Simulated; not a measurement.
# EuIn2Tl2, LDA with spin-orbit coupling: a self-consistent calculation at fixed positions

Program: an electronic-structure code (development build), plane waves with its own PAW datasets. The cell is a known structure type with other elements put in, at an estimated volume. It was generated, and needn't be a real material.

## Input

Lengths are in Å, energies in eV and positions fractional. Keys for the starting density, mixing and convergence are left out.

```yaml
crystal:
  lattice:
    - [2.21119161, 3.8298959, 0.0]
    - [-2.21119161, 3.8298959, 0.0]
    - [0.0, -2.55326427, 9.23698545]
  atoms:
    - { symbol: Eu, position: [0.5, 0.5, 0.5], spin: 7, spin_axis: [-0.54677, -0.77745, -0.31083] }
    - { symbol: In, position: [0.70939, 0.70939, 0.12817] }
    - { symbol: In, position: [0.29061, 0.29061, 0.87183] }
    - { symbol: Tl, position: [0.09377, 0.09377, 0.28131] }
    - { symbol: Tl, position: [0.90623, 0.90623, 0.71869] }
kpoints:
  mp_grid: { grid: [5, 5, 2], shift: [0.0, 0.0, 0.0] }
magnetization:
  noncollinear: true
  spin_orbit: true
scf:
  occupations: { method: gaussian, width: 0.0318 }
hamiltonian:
  pseudopotentials: { kind: paw_fr }
  xc: lda
basis:
  ecutwfc: 420
```

## Result

- Free energy: -41854.2033 eV per cell, -8370.8407 eV per atom (its zero depends on the PAW datasets)
- Energy extrapolated to zero smearing: -41854.2019 eV per cell
- Valence electrons: 69
- k-points at the start of the run: 26
- Spin: spinor wavefunctions
- Total spin moment of the cell: about (0.0, -4.8, -5.2) μB

Electrons near each atom are the smooth valence density's integral over a sphere (radii in Å: Eu 1.40, In 1.40, Tl 1.40). The spheres may overlap, only waves up to 11 Å⁻¹ are summed, and the values aren't ionic charges. The spin moments are the program's own, under a smooth weight round each atom that overlaps its neighbours', so an atom can show some of a neighbour's spin and they needn't add up to the total.

| Atom | Electrons | Spin moment (x, y, z), μB |
|---|---|---|
| Eu 1 | 14.76 | 0.01, -4.36, -4.64 |
| In 2 | 11.40 | 0.00, 0.00, 0.00 |
| In 3 | 11.40 | 0.00, 0.00, 0.00 |
| Tl 4 | 11.44 | 0.00, -0.01, -0.01 |
| Tl 5 | 11.44 | 0.00, -0.01, -0.01 |

Long-wave Fourier components of the smooth valence density, as its integral over the cell times exp(-iG·r), in electrons:

| h k l | d, Å | Re | Im |
|---|---|---|---|
| 0 0 1 | 9.237 | -3.61 | 0.00 |
| 0 0 2 | 4.619 | -5.89 | 0.00 |
| 1 0 0 | 3.794 | -1.81 | 0.00 |
| 0 1 0 | 3.794 | -1.81 | 0.00 |
| 1 1 -1 | 3.794 | -1.81 | 0.00 |
| 1 0 -1 | 3.692 | 2.31 | 0.00 |
| 0 1 -1 | 3.692 | 2.31 | 0.00 |
| 1 1 0 | 3.692 | 2.31 | 0.00 |
| 1 0 1 | 3.352 | 8.26 | 0.00 |
| 0 1 1 | 3.352 | 8.26 | 0.00 |
| 1 1 -2 | 3.352 | 8.27 | 0.00 |
| 1 0 -2 | 3.151 | -39.3 | 0.00 |
| 0 1 -2 | 3.151 | -39.3 | 0.00 |
| 1 1 1 | 3.151 | -39.3 | 0.00 |

This state isn't known to be the ground state.
